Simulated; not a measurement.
# Pr2SeTe4, PBE: a self-consistent calculation at fixed positions

Program: an electronic-structure code (development build), plane waves with its own PAW datasets. The cell is a crystal's, with a point defect. It was generated, and needn't be a real material.

## Input

Lengths are in Å, energies in eV and positions fractional. Keys for the starting density, mixing and convergence are left out.

```yaml
crystal:
  lattice:
    - [4.236149, 0.013989, 0.013246]
    - [2.076991, -12.64277, 0.063695]
    - [-0.013277, 0.019479, -4.307328]
  atoms:
    - { symbol: Pr, position: [0.175799, 0.625543, 0.737532] }
    - { symbol: Pr, position: [0.809353, 0.36099, 0.234843] }
    - { symbol: Se, position: [0.31202, 0.411746, 0.74779] }
    - { symbol: Te, position: [0.929619, 0.14505, 0.703687] }
    - { symbol: Te, position: [0.046646, 0.860335, 0.208995] }
    - { symbol: Te, position: [0.588574, 0.848304, 0.746309] }
    - { symbol: Te, position: [0.412503, 0.146675, 0.266305] }
kpoints:
  mp_grid: { grid: [4, 2, 4], shift: [0.0, 0.5, 0.5] }
magnetization:
  spin_polarized: false
scf:
  occupations: { method: fermi_dirac }
  lower_state_search: "off"
hamiltonian:
  pseudopotentials: { kind: paw }
  xc: pbe
basis:
  ecutwfc: 420
```

## Result

- Free energy: -47261.3780 eV per cell, -6751.6254 eV per atom (its zero depends on the PAW datasets)
- Energy extrapolated to zero smearing: -47260.8255 eV per cell
- Valence electrons: 106
- k-points at the start of the run: 16
- Spin: not polarised

Electrons near each atom are the smooth valence density's integral over a sphere (radii in Å: Pr 1.40, Se 1.40, Te 1.40). The spheres may overlap, only waves up to 11 Å⁻¹ are summed, and the values aren't ionic charges.

| Atom | Electrons |
|---|---|
| Pr 1 | 10.37 |
| Pr 2 | 10.36 |
| Se 3 | 15.15 |
| Te 4 | 14.09 |
| Te 5 | 14.06 |
| Te 6 | 14.08 |
| Te 7 | 14.09 |

Long-wave Fourier components of the smooth valence density, as its integral over the cell times exp(-iG·r), in electrons:

| h k l | d, Å | Re | Im |
|---|---|---|---|
| 0 1 0 | 12.649 | 7.83 | -8.96 |
| 0 2 0 | 6.325 | -9.75 | 12.8 |
| 0 0 1 | 4.307 | -1.91 | 13.1 |
| 0 3 0 | 4.216 | -29.6 | -11.3 |
| 1 0 0 | 4.182 | 3.46 | -9.96 |
| 1 1 0 | 4.173 | 2.76 | 14.2 |
| 0 1 -1 | 4.089 | 5.11 | 16.8 |
| 0 1 1 | 4.066 | -6.91 | -7.33 |
| 1 -1 0 | 3.795 | 1.11 | 7.90 |
| 1 2 0 | 3.775 | -7.72 | -11.2 |
| 0 2 -1 | 3.575 | -2.12 | 2.19 |
| 0 2 1 | 3.545 | 2.95 | 12.7 |
| 1 -2 0 | 3.259 | 3.44 | -3.04 |
| 1 3 0 | 3.237 | -1.18 | 5.54 |

This state isn't known to be the ground state.
